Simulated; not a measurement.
# Pd2Ge4, r2SCAN: a self-consistent calculation at fixed positions

Program: an electronic-structure code (development build), plane waves with its own PAW datasets. The cell is a known structure type with other elements put in, at an estimated volume. It was generated, and needn't be a real material.

## Input

Lengths are in Å, energies in eV and positions fractional. Keys for the starting density, mixing and convergence are left out.

```yaml
crystal:
  lattice:
    - [-4.299336, 2.491589, 0.0]
    - [0.0, 2.491589, 4.449155]
    - [4.299336, 2.491589, 0.0]
  atoms:
    - { symbol: Pd, position: [0.0, 0.0, 0.0] }
    - { symbol: Pd, position: [0.75, 0.5, 0.25] }
    - { symbol: Ge, position: [0.667, 0.0, 0.333] }
    - { symbol: Ge, position: [0.333, 0.0, 0.667] }
    - { symbol: Ge, position: [0.083, 0.5, 0.917] }
    - { symbol: Ge, position: [0.417, 0.5, 0.583] }
kpoints:
  mp_grid: { grid: [5, 4, 5], shift: [0.5, 0.0, 0.5] }
magnetization:
  spin_polarized: false
scf:
  occupations: { method: fermi_dirac }
  lower_state_search: "off"
hamiltonian:
  pseudopotentials: { kind: paw }
  xc: r2scan
basis:
  ecutwfc: 500
```

## Result

- Free energy: -31182.2594 eV per cell, -5197.0432 eV per atom (its zero depends on the PAW datasets)
- Energy extrapolated to zero smearing: -31182.2082 eV per cell
- Valence electrons: 92
- k-points at the start of the run: 33
- Spin: not polarised

Electrons near each atom are the smooth valence density's integral over a sphere (radii in Å: Pd 1.40, Ge 1.40). The spheres may overlap, only waves up to 11 Å⁻¹ are summed, and the values aren't ionic charges.

| Atom | Electrons |
|---|---|
| Pd 1 | 17.32 |
| Pd 2 | 17.32 |
| Ge 3 | 12.95 |
| Ge 4 | 12.95 |
| Ge 5 | 12.95 |
| Ge 6 | 12.95 |

Long-wave Fourier components of the smooth valence density, as its integral over the cell times exp(-iG·r), in electrons:

| h k l | d, Å | Re | Im |
|---|---|---|---|
| 0 0 1 | 3.880 | 2.83 | -2.83 |
| 0 1 1 | 3.880 | 2.84 | 2.84 |
| 1 0 0 | 3.880 | 2.83 | 2.83 |
| 1 1 0 | 3.880 | 2.84 | -2.84 |
| 1 1 -1 | 3.092 | 4.15 | 0.00 |
| 1 -1 -1 | 3.092 | 4.15 | 0.00 |
| 0 1 -1 | 2.444 | 1.19 | -1.19 |
| 0 2 1 | 2.444 | 1.19 | -1.19 |
| 1 2 0 | 2.444 | 1.19 | 1.19 |
| 1 -1 0 | 2.444 | 1.19 | -1.19 |
| 1 0 -2 | 2.393 | 26.1 | -26.1 |
| 1 -1 -2 | 2.393 | 26.1 | 26.1 |
| 2 0 -1 | 2.393 | 26.1 | -26.1 |
| 2 1 -1 | 2.393 | 26.1 | 26.1 |

This state isn't known to be the ground state.
